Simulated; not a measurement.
# OH2, r2SCAN: a self-consistent calculation at fixed positions

Program: an electronic-structure code (development build), plane waves with its own PAW datasets. The system is an isolated atom, molecule or cluster in a periodic box.

## Input

Lengths are in Å, energies in eV and positions fractional. Keys for the starting density, mixing and convergence are left out.

```yaml
crystal:
  lattice:
    - [12.154719, 0.0, 0.0]
    - [0.0, 11.89924, 0.0]
    - [0.0, 0.0, 11.842769]
  atoms:
    - { symbol: O, position: [0.500309672, 0.537092185, 0.465115151] }
    - { symbol: H, position: [0.45317802, 0.526106841, 0.534884849] }
    - { symbol: H, position: [0.54682198, 0.462907815, 0.468123584] }
kpoints:
  mp_grid: { grid: [1, 1, 1], shift: [0.0, 0.0, 0.0] }
magnetization:
  spin_polarized: false
scf:
  occupations: { method: fixed }
  lower_state_search: "off"
hamiltonian:
  pseudopotentials: { kind: paw }
  xc: r2scan
basis:
  ecutwfc: 500
```

## Result

- Free energy: -600.1402 eV per cell, -200.0467 eV per atom (its zero depends on the PAW datasets)
- Valence electrons: 8
- k-points at the start of the run: 1
- Spin: not polarised

Electrons near each atom are the smooth valence density's integral over a sphere (radii in Å: O 0.95, H 0.66). The spheres may overlap, only waves up to 11 Å⁻¹ are summed, and the values aren't ionic charges.

| Atom | Electrons |
|---|---|
| O 1 | 5.85 |
| H 2 | 0.94 |
| H 3 | 0.87 |

Long-wave Fourier components of the smooth valence density, as its integral over the cell times exp(-iG·r), in electrons:

| h k l | d, Å | Re | Im |
|---|---|---|---|
| 1 0 0 | 12.155 | -7.75 | 0.01 |
| 0 1 0 | 11.899 | -7.60 | 1.44 |
| 0 0 1 | 11.843 | -7.61 | -1.39 |
| 1 1 0 | 8.503 | 7.41 | -1.41 |
| 1 -1 0 | 8.503 | 7.32 | 1.40 |
| 1 0 1 | 8.482 | 7.43 | 1.34 |
| 1 0 -1 | 8.482 | 7.32 | -1.37 |
| 0 1 1 | 8.394 | 7.49 | -0.05 |
| 0 1 -1 | 8.394 | 6.98 | -2.68 |
| 1 1 1 | 6.907 | -7.36 | 0.06 |
| 1 1 -1 | 6.907 | -6.75 | 2.63 |
| 1 -1 1 | 6.907 | -6.76 | -2.61 |
| 1 -1 -1 | 6.907 | -7.17 | -0.04 |
| 2 0 0 | 6.077 | 7.06 | -0.03 |

This state isn't known to be the ground state.
